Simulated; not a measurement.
# NS2Cl6In, RPBE: a self-consistent calculation at fixed positions

Program: an electronic-structure code (development build), plane waves with its own PAW datasets. The cell is a known structure type with other elements put in, at an estimated volume, with no exact symmetry. It was generated, and needn't be a real material.

## Input

Lengths are in Å, energies in eV and positions fractional. Keys for the starting density, mixing and convergence are left out.

```yaml
crystal:
  lattice:
    - [0.03134227, -0.02199118, 7.09751616]
    - [4.66702297, -3.99977572, 3.58177491]
    - [4.64707451, 4.01305899, -3.54055159]
  atoms:
    - { symbol: "N", position: [0.009748, 0.503173, 0.512993] }
    - { symbol: S, position: [0.191992, 0.30339, 0.683869] }
    - { symbol: S, position: [0.810566, 0.667687, 0.292436] }
    - { symbol: Cl, position: [0.284782, 0.715747, 0.302507] }
    - { symbol: Cl, position: [0.743765, 0.284605, 0.708835] }
    - { symbol: In, position: [0.995712, 0.001143, 0.988471] }
    - { symbol: Cl, position: [0.216008, 0.173824, 0.160697] }
    - { symbol: Cl, position: [0.237084, 0.815244, 0.824097] }
    - { symbol: Cl, position: [0.753705, 0.187492, 0.177824] }
    - { symbol: Cl, position: [0.769779, 0.811714, 0.838229] }
kpoints:
  mp_grid: { grid: [4, 3, 3], shift: [0.5, 0.5, 0.5] }
magnetization:
  spin_polarized: false
scf:
  occupations: { method: methfessel_paxton, width: 0.1717 }
  lower_state_search: "off"
hamiltonian:
  pseudopotentials: { kind: paw }
  xc: rpbe
basis:
  ecutwfc: 420
```

## Result

- Free energy: -14302.1188 eV per cell, -1430.2119 eV per atom (its zero depends on the PAW datasets)
- Energy extrapolated to zero smearing: -14302.1042 eV per cell
- Valence electrons: 72
- k-points at the start of the run: 18
- Spin: not polarised

Electrons near each atom are the smooth valence density's integral over a sphere (radii in Å: N 1.02, S 1.32, Cl 1.28, In 1.40). The spheres may overlap, only waves up to 11 Å⁻¹ are summed, and the values aren't ionic charges.

| Atom | Electrons |
|---|---|
| N 1 | 5.33 |
| S 2 | 5.84 |
| S 3 | 5.60 |
| Cl 4 | 6.12 |
| Cl 5 | 6.21 |
| In 6 | 11.99 |
| Cl 7 | 6.24 |
| Cl 8 | 6.23 |
| Cl 9 | 6.14 |
| Cl 10 | 6.19 |

Long-wave Fourier components of the smooth valence density, as its integral over the cell times exp(-iG·r), in electrons:

| h k l | d, Å | Re | Im |
|---|---|---|---|
| 0 0 1 | 6.073 | 11.5 | 1.00 |
| 0 1 0 | 6.056 | 9.69 | -0.12 |
| 1 1 0 | 5.669 | 10.2 | -1.84 |
| 1 0 -1 | 5.621 | 9.30 | -0.37 |
| 1 1 -1 | 5.323 | 15.7 | -0.23 |
| 1 0 0 | 5.290 | 19.0 | 0.26 |
| 0 1 1 | 4.657 | 19.6 | 0.96 |
| 0 1 -1 | 3.995 | 18.5 | -0.52 |
| 2 1 -1 | 3.549 | 9.61 | -3.21 |
| 1 2 0 | 3.513 | 10.9 | -0.46 |
| 1 1 1 | 3.510 | 10.4 | 0.10 |
| 1 0 -2 | 3.497 | 10.0 | -0.93 |
| 1 -1 -1 | 3.481 | 13.7 | -0.96 |
| 1 2 -1 | 3.271 | 2.43 | -0.49 |

This state isn't known to be the ground state.
